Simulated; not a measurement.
# SmIr3B2, PBE: a self-consistent calculation at fixed positions

Program: an electronic-structure code (development build), plane waves with its own PAW datasets. The cell is a known structure type with other elements put in, then strained and with its atoms displaced. It was generated, and needn't be a real material.

## Input

Lengths are in Å, energies in eV and positions fractional. Keys for the starting density, mixing and convergence are left out.

```yaml
crystal:
  lattice:
    - [5.578444, -0.025959, -0.036199]
    - [-2.811703, 4.829925, 0.049731]
    - [-0.02074, 0.020927, 3.198069]
  atoms:
    - { symbol: Sm, position: [0.024929, 0.985958, 0.076724], spin: 5.0 }
    - { symbol: Ir, position: [0.495252, 0.966027, 0.504886], spin: 1.0 }
    - { symbol: Ir, position: [0.492157, 0.498257, 0.492574], spin: 1.0 }
    - { symbol: Ir, position: [0.994573, 0.474272, 0.627265], spin: 1.0 }
    - { symbol: B, position: [0.353577, 0.716471, 0.032986] }
    - { symbol: B, position: [0.675455, 0.337441, 0.03229] }
kpoints:
  mp_grid: { grid: [4, 4, 6], shift: [0.5, 0.0, 0.0] }
magnetization:
  spin_polarized: true
scf:
  occupations: { method: gaussian, width: 0.0738 }
hamiltonian:
  pseudopotentials: { kind: paw }
  xc: pbe
basis:
  ecutwfc: 420
```

## Result

- Free energy: -44364.7328 eV per cell, -7394.1221 eV per atom (its zero depends on the PAW datasets)
- Energy extrapolated to zero smearing: -44364.7206 eV per cell
- Valence electrons: 73
- k-points at the start of the run: 48
- Spin: collinear
- Total spin moment of the cell: about 5.3 μB

Electrons near each atom are the smooth valence density's integral over a sphere (radii in Å: Sm 1.40, Ir 1.40, B 1.15). The spheres may overlap, only waves up to 11 Å⁻¹ are summed, and the values aren't ionic charges. The spin moments are the program's own, from other spheres that don't overlap.

| Atom | Electrons | Spin moment, μB |
|---|---|---|
| Sm 1 | 13.81 | 5.42 |
| Ir 2 | 16.44 | -0.04 |
| Ir 3 | 16.10 | -0.09 |
| Ir 4 | 16.20 | -0.13 |
| B 5 | 3.37 | 0.00 |
| B 6 | 2.99 | -0.01 |

Long-wave Fourier components of the smooth valence density, as its integral over the cell times exp(-iG·r), in electrons:

| h k l | d, Å | Re | Im |
|---|---|---|---|
| 1 -1 0 | 4.846 | -4.06 | 1.59 |
| 0 1 0 | 4.816 | -3.22 | 1.93 |
| 1 0 0 | 4.808 | -3.88 | -2.32 |
| 0 0 1 | 3.198 | -17.3 | 2.47 |
| 1 -2 0 | 2.794 | 0.82 | -1.24 |
| 2 -1 0 | 2.789 | 0.40 | -4.54 |
| 1 1 0 | 2.772 | 1.30 | -4.74 |
| 1 -1 -1 | 2.691 | 13.0 | 5.76 |
| 0 1 1 | 2.680 | 13.6 | -9.07 |
| 1 0 -1 | 2.668 | 17.8 | -3.70 |
| 1 0 1 | 2.657 | 16.1 | 2.74 |
| 0 1 -1 | 2.648 | 10.8 | 8.86 |
| 1 -1 1 | 2.647 | 9.41 | -14.5 |
| 2 -2 0 | 2.423 | 27.8 | -7.43 |

This state isn't known to be the ground state. An open f shell has many self-consistent states, and a run often ends in a higher one.
